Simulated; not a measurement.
# F6CrHg, HSE06: a self-consistent calculation at fixed positions

Program: an electronic-structure code (development build), plane waves with its own PAW datasets. The cell matches entry 1525284 of the Crystallography Open Database, at 1.002 times its volume per atom.

## Input

Lengths are in Å, energies in eV and positions fractional. Keys for the starting density, mixing and convergence are left out.

```yaml
crystal:
  lattice:
    - [2.56582499, 1.48138366, 4.75838448]
    - [-2.56582499, 1.48138366, 4.75838448]
    - [0.0, -2.96275731, 4.75838448]
  atoms:
    - { symbol: F, position: [0.2385, 0.6185, 0.9285] }
    - { symbol: F, position: [0.9285, 0.2385, 0.6185] }
    - { symbol: F, position: [0.6185, 0.9285, 0.2385] }
    - { symbol: F, position: [0.7615, 0.3815, 0.0715] }
    - { symbol: F, position: [0.0715, 0.7615, 0.3815] }
    - { symbol: F, position: [0.3815, 0.0715, 0.7615] }
    - { symbol: Cr, position: [0.0, 0.0, 0.0] }
    - { symbol: Hg, position: [0.5, 0.5, 0.5] }
kpoints:
  mp_grid: { grid: [3, 3, 3], shift: [0, 0, 0] }
magnetization:
  spin_polarized: false
scf:
  occupations: { method: gaussian, width: 0.0174 }
hamiltonian:
  pseudopotentials: { kind: paw }
  xc: hse06
basis:
  ecutwfc: 420
```

## Result

The hybrid ran on the mesh above. Its free energy and density were then corrected to a 4×4×4 mesh, by adding the change that a PBE run showed between the two meshes.

- Free energy: -22038.8998 eV per cell, -2754.8625 eV per atom (its zero depends on the PAW datasets)
- Valence electrons: 76
- k-points at the start of the run: 6
- Spin: not polarised

Electrons near each atom are the smooth valence density's integral over a sphere (radii in Å: F 0.96, Cr 1.40, Hg 1.40). The spheres may overlap, only waves up to 11 Å⁻¹ are summed, and the values aren't ionic charges.

| Atom | Electrons |
|---|---|
| F 1 | 6.72 |
| F 2 | 6.72 |
| F 3 | 6.72 |
| F 4 | 6.72 |
| F 5 | 6.72 |
| F 6 | 6.72 |
| Cr 7 | 14.33 |
| Hg 8 | 18.39 |

Long-wave Fourier components of the smooth valence density, as its integral over the cell times exp(-iG·r), in electrons:

| h k l | d, Å | Re | Im |
|---|---|---|---|
| 1 1 1 | 4.758 | 3.72 | 0.00 |
| 0 0 1 | 4.243 | -1.63 | 0.00 |
| 0 1 0 | 4.243 | -1.63 | 0.00 |
| 1 0 0 | 4.243 | -1.63 | 0.00 |
| 1 1 0 | 3.773 | 26.6 | 0.00 |
| 0 1 1 | 3.773 | 26.6 | 0.00 |
| 1 0 1 | 3.773 | 26.6 | 0.00 |
| 1 2 1 | 2.783 | 19.7 | 0.00 |
| 2 1 1 | 2.783 | 19.7 | 0.00 |
| 1 1 2 | 2.783 | 19.7 | 0.00 |
| 0 1 -1 | 2.566 | 4.41 | 0.00 |
| 1 0 -1 | 2.566 | 4.41 | 0.00 |
| 1 -1 0 | 2.566 | 4.41 | 0.00 |
| 1 2 2 | 2.402 | -3.97 | 0.00 |

This state isn't known to be the ground state.
